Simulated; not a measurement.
# Ce2Cd4, PBE: a self-consistent calculation at fixed positions

Program: an electronic-structure code (development build), plane waves with its own PAW datasets. The cell is a known structure type with other elements put in, then strained and with its atoms displaced. It was generated, and needn't be a real material.

## Input

Lengths are in Å, energies in eV and positions fractional. Keys for the starting density, mixing and convergence are left out.

```yaml
crystal:
  lattice:
    - [-0.010274, 4.404246, 4.396176]
    - [4.409739, -0.013276, 4.399178]
    - [4.407554, 4.405063, -0.011091]
  atoms:
    - { symbol: Ce, position: [0.983183, 0.02369, 0.98117] }
    - { symbol: Ce, position: [0.243836, 0.283861, 0.240124] }
    - { symbol: Cd, position: [0.616352, 0.642796, 0.621222] }
    - { symbol: Cd, position: [0.126609, 0.60033, 0.651892] }
    - { symbol: Cd, position: [0.627702, 0.606733, 0.140807] }
    - { symbol: Cd, position: [0.57837, 0.136521, 0.659057] }
kpoints:
  mp_grid: { grid: [4, 4, 4], shift: [0.5, 0.5, 0.5] }
magnetization:
  spin_polarized: true
scf:
  occupations: { method: cold, width: 0.1681 }
hamiltonian:
  pseudopotentials: { kind: paw }
  xc: pbe
basis:
  ecutwfc: 420
```

## Result

- Free energy: -46169.7953 eV per cell, -7694.9659 eV per atom (its zero depends on the PAW datasets)
- Energy extrapolated to zero smearing: -46169.7682 eV per cell
- Valence electrons: 104
- k-points at the start of the run: 32
- Spin: collinear
- Total spin moment of the cell: about 2.4 μB

Electrons near each atom are the smooth valence density's integral over a sphere (radii in Å: Ce 1.40, Cd 1.40). The spheres may overlap, only waves up to 11 Å⁻¹ are summed, and the values aren't ionic charges. The spin moments are the program's own, from other spheres that don't overlap.

| Atom | Electrons | Spin moment, μB |
|---|---|---|
| Ce 1 | 9.26 | 1.09 |
| Ce 2 | 9.26 | 1.08 |
| Cd 3 | 18.71 | -0.01 |
| Cd 4 | 18.73 | 0.00 |
| Cd 5 | 18.71 | 0.00 |
| Cd 6 | 18.73 | 0.00 |

Long-wave Fourier components of the smooth valence density, as its integral over the cell times exp(-iG·r), in electrons:

| h k l | d, Å | Re | Im |
|---|---|---|---|
| 0 1 0 | 5.099 | -20.5 | 12.0 |
| 0 0 1 | 5.095 | -12.1 | 19.8 |
| 1 0 0 | 5.094 | -19.4 | 12.3 |
| 1 1 1 | 5.078 | -15.0 | -15.7 |
| 0 1 1 | 4.414 | 2.79 | 0.28 |
| 1 0 1 | 4.411 | 7.27 | 0.63 |
| 1 1 0 | 4.403 | -5.22 | 0.50 |
| 1 -1 0 | 3.124 | 10.1 | 0.23 |
| 0 1 -1 | 3.121 | 8.85 | -5.00 |
| 1 0 -1 | 3.120 | 8.07 | 3.61 |
| 1 1 2 | 3.116 | 9.00 | -3.26 |
| 1 2 1 | 3.114 | 9.27 | 4.36 |
| 2 1 1 | 3.111 | 8.86 | 4.50 |
| 1 -1 1 | 2.664 | 16.2 | -24.1 |

This state isn't known to be the ground state. An open f shell has many self-consistent states, and a run often ends in a higher one.
